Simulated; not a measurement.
# Se8Ag4Y4, r2SCAN: a self-consistent calculation at fixed positions

Program: an electronic-structure code (development build), plane waves with its own PAW datasets. The cell is a known structure type with other elements put in, at an estimated volume. It was generated, and needn't be a real material.

## Input

Lengths are in Å, energies in eV and positions fractional. Keys for the starting density, mixing and convergence are left out.

```yaml
crystal:
  lattice:
    - [6.792569, 0.0, 0.0]
    - [0.0, 7.523238, 0.0]
    - [-0.8927, 0.0, 7.151728]
  atoms:
    - { symbol: Se, position: [0.0984, 0.38962, 0.2814] }
    - { symbol: Se, position: [0.9016, 0.88962, 0.2186] }
    - { symbol: Se, position: [0.9016, 0.61038, 0.7186] }
    - { symbol: Se, position: [0.0984, 0.11038, 0.7814] }
    - { symbol: Ag, position: [0.0755, 0.6604, 0.0504] }
    - { symbol: Ag, position: [0.9245, 0.1604, 0.4496] }
    - { symbol: Ag, position: [0.9245, 0.3396, 0.9496] }
    - { symbol: Ag, position: [0.0755, 0.8396, 0.5504] }
    - { symbol: "Y", position: [0.30583, 0.04681, 0.19861] }
    - { symbol: "Y", position: [0.69417, 0.54681, 0.30139] }
    - { symbol: "Y", position: [0.69417, 0.95319, 0.80139] }
    - { symbol: "Y", position: [0.30583, 0.45319, 0.69861] }
    - { symbol: Se, position: [0.5768, 0.27476, 0.9992] }
    - { symbol: Se, position: [0.4232, 0.77476, 0.5008] }
    - { symbol: Se, position: [0.4232, 0.72524, 0.0008] }
    - { symbol: Se, position: [0.5768, 0.22524, 0.4992] }
kpoints:
  mp_grid: { grid: [3, 3, 3], shift: [0.0, 0.5, 0.0] }
magnetization:
  spin_polarized: false
scf:
  occupations: { method: fermi_dirac, width: 0.0717 }
  lower_state_search: "off"
hamiltonian:
  pseudopotentials: { kind: paw }
  xc: r2scan
basis:
  ecutwfc: 500
```

## Result

- Free energy: -89700.4380 eV per cell, -5606.2774 eV per atom (its zero depends on the PAW datasets)
- Energy extrapolated to zero smearing: -89700.4380 eV per cell
- Valence electrons: 248
- k-points at the start of the run: 10
- Spin: not polarised

Electrons near each atom are the smooth valence density's integral over a sphere (radii in Å: Se 1.40, Ag 1.40, Y 1.40). The spheres may overlap, only waves up to 11 Å⁻¹ are summed, and the values aren't ionic charges.

| Atom | Electrons |
|---|---|
| Se 1 | 15.24 |
| Se 2 | 15.24 |
| Se 3 | 15.24 |
| Se 4 | 15.24 |
| Ag 5 | 18.32 |
| Ag 6 | 18.32 |
| Ag 7 | 18.32 |
| Ag 8 | 18.32 |
| Y 9 | 8.67 |
| Y 10 | 8.67 |
| Y 11 | 8.67 |
| Y 12 | 8.67 |
| Se 13 | 15.21 |
| Se 14 | 15.21 |
| Se 15 | 15.21 |
| Se 16 | 15.21 |

Long-wave Fourier components of the smooth valence density, as the integral over the cell of the density times exp(-iG·r), in electrons:

| h k l | d, Å | Re | Im |
|---|---|---|---|
| 1 0 0 | 6.740 | 45.0 | 0.00 |
| 0 1 1 | 5.183 | -23.6 | 0.00 |
| 0 1 -1 | 5.183 | -23.6 | 0.00 |
| 1 1 0 | 5.020 | 21.4 | 0.00 |
| 1 -1 0 | 5.020 | -21.4 | 0.00 |
| 1 1 -1 | 4.300 | -20.3 | 0.00 |
| 1 -1 -1 | 4.300 | -20.3 | 0.00 |
| 1 1 1 | 3.942 | -12.4 | 0.00 |
| 1 -1 1 | 3.942 | -12.4 | 0.00 |
| 0 2 0 | 3.762 | -41.9 | 0.00 |
| 0 0 2 | 3.576 | 29.5 | 0.00 |
| 2 0 0 | 3.370 | 56.2 | 0.00 |
| 1 0 -2 | 3.334 | -13.9 | 0.00 |
| 0 2 1 | 3.329 | 17.5 | 0.00 |

This state isn't known to be the ground state.
